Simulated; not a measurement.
# Ir3BCe, a composed functional: a self-consistent calculation at fixed positions

Program: an electronic-structure code (development build), plane waves with its own PAW datasets. The cell is a known structure type with other elements put in, at an estimated volume. It was generated, and needn't be a real material.

## Input

Lengths are in Å, energies in eV and positions fractional. Keys for the starting density, mixing and convergence are left out.

```yaml
crystal:
  lattice:
    - [3.987883, 0.0, 0.0]
    - [0.0, 3.987883, 0.0]
    - [0.0, 0.0, 5.054623]
  atoms:
    - { symbol: Ir, position: [0.5, 0.5, 0.1201] }
    - { symbol: B, position: [0.5, 0.5, 0.68] }
    - { symbol: Ir, position: [0.0, 0.5, 0.5209] }
    - { symbol: Ir, position: [0.5, 0.0, 0.5209] }
    - { symbol: Ce, position: [0.0, 0.0, 0.0] }
kpoints:
  mp_grid: { grid: [5, 5, 4], shift: [0.0, 0.0, 0.5] }
magnetization:
  spin_polarized: false
scf:
  occupations: { method: fermi_dirac }
  lower_state_search: standard
hamiltonian:
  pseudopotentials: { kind: paw }
  xc: { exchange: r2scan, correlation: pbe }
basis:
  ecutwfc: 500
```

## Result

- Free energy: -42588.3796 eV per cell, -8517.6759 eV per atom (its zero depends on the PAW datasets)
- Energy extrapolated to zero smearing: -42588.2966 eV per cell
- Valence electrons: 66
- k-points at the start of the run: 12
- Spin: not polarised

Electrons near each atom are the smooth valence density's integral over a sphere (radii in Å: Ir 1.40, B 1.15, Ce 1.40). The spheres may overlap, only waves up to 11 Å⁻¹ are summed, and the values aren't ionic charges.

| Atom | Electrons |
|---|---|
| Ir 1 | 16.13 |
| B 2 | 3.25 |
| Ir 3 | 16.15 |
| Ir 4 | 16.15 |
| Ce 5 | 9.40 |

Long-wave Fourier components of the smooth valence density, as its integral over the cell times exp(-iG·r), in electrons:

| h k l | d, Å | Re | Im |
|---|---|---|---|
| 0 0 1 | 5.055 | -10.2 | -3.81 |
| 0 1 0 | 3.988 | -7.64 | 0.00 |
| 1 0 0 | 3.988 | -7.64 | 0.00 |
| 0 1 1 | 3.131 | -2.21 | 5.77 |
| 0 1 -1 | 3.131 | -2.21 | -5.77 |
| 1 0 1 | 3.131 | -2.21 | 5.77 |
| 1 0 -1 | 3.131 | -2.21 | -5.77 |
| 1 1 0 | 2.820 | -4.11 | 0.00 |
| 1 -1 0 | 2.820 | -4.11 | 0.00 |
| 0 0 2 | 2.527 | 18.8 | -13.3 |
| 1 1 1 | 2.463 | 24.0 | -6.66 |
| 1 1 -1 | 2.463 | 24.0 | 6.66 |
| 1 -1 1 | 2.463 | 24.0 | -6.66 |
| 1 -1 -1 | 2.463 | 24.0 | 6.66 |

This state isn't known to be the ground state.
